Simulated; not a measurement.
# In2F2S4, r2SCAN: a self-consistent calculation at fixed positions

Program: an electronic-structure code (development build), plane waves with its own PAW datasets. The cell is a known structure type with other elements put in, at an estimated volume, with no exact symmetry. It was generated, and needn't be a real material.

## Input

Lengths are in Å, energies in eV and positions fractional. Keys for the starting density, mixing and convergence are left out.

```yaml
crystal:
  lattice:
    - [-0.08191926, 5.64184105, -0.03635566]
    - [5.66254813, -0.08191926, -0.03677754]
    - [2.82555212, 2.81479428, -5.41788521]
  atoms:
    - { symbol: In, position: [0.482859, 0.50246, 0.043215] }
    - { symbol: In, position: [0.243951, 0.78513, 0.513516] }
    - { symbol: F, position: [0.008192, 0.969783, 0.983848] }
    - { symbol: F, position: [0.772974, 0.277462, 0.507736] }
    - { symbol: S, position: [0.380504, 0.386281, 0.696506] }
    - { symbol: S, position: [0.628657, 0.067725, 0.299107] }
    - { symbol: S, position: [0.940716, 0.920921, 0.696387] }
    - { symbol: S, position: [0.173172, 0.639014, 0.233878] }
kpoints:
  mp_grid: { grid: [4, 4, 4], shift: [0.5, 0.0, 0.5] }
magnetization:
  spin_polarized: false
scf:
  occupations: { method: fermi_dirac }
  lower_state_search: "off"
hamiltonian:
  pseudopotentials: { kind: paw }
  xc: r2scan
basis:
  ecutwfc: 500
```

## Result

- Free energy: -16457.8590 eV per cell, -2057.2324 eV per atom (its zero depends on the PAW datasets)
- Energy extrapolated to zero smearing: -16457.7182 eV per cell
- Valence electrons: 64
- k-points at the start of the run: 32
- Spin: not polarised

Electrons near each atom are the smooth valence density's integral over a sphere (radii in Å: In 1.40, F 0.96, S 1.32). The spheres may overlap, only waves up to 11 Å⁻¹ are summed, and the values aren't ionic charges.

| Atom | Electrons |
|---|---|
| In 1 | 11.57 |
| In 2 | 12.25 |
| F 3 | 6.56 |
| F 4 | 6.56 |
| S 5 | 5.03 |
| S 6 | 5.30 |
| S 7 | 5.41 |
| S 8 | 5.45 |

Long-wave Fourier components of the smooth valence density, as its integral over the cell times exp(-iG·r), in electrons:

| h k l | d, Å | Re | Im |
|---|---|---|---|
| 0 0 1 | 5.381 | -4.39 | -1.32 |
| 0 1 1 | 5.037 | -4.57 | 1.93 |
| 1 0 1 | 5.023 | -3.07 | 6.76 |
| 0 1 0 | 4.982 | -0.95 | 5.81 |
| 1 0 0 | 4.968 | -2.54 | -7.42 |
| 1 -1 0 | 4.055 | 0.20 | -0.92 |
| 1 1 1 | 3.938 | 0.69 | 3.93 |
| 1 -1 -1 | 3.238 | 22.5 | -6.80 |
| 1 -1 1 | 3.238 | 27.6 | 10.0 |
| 1 1 2 | 3.206 | 25.1 | -17.5 |
| 1 1 0 | 3.150 | 28.5 | 8.47 |
| 0 1 2 | 3.048 | 0.47 | 8.68 |
| 1 0 2 | 3.045 | -3.37 | 1.37 |
| 0 1 -1 | 3.012 | -4.56 | -2.57 |

This state isn't known to be the ground state.
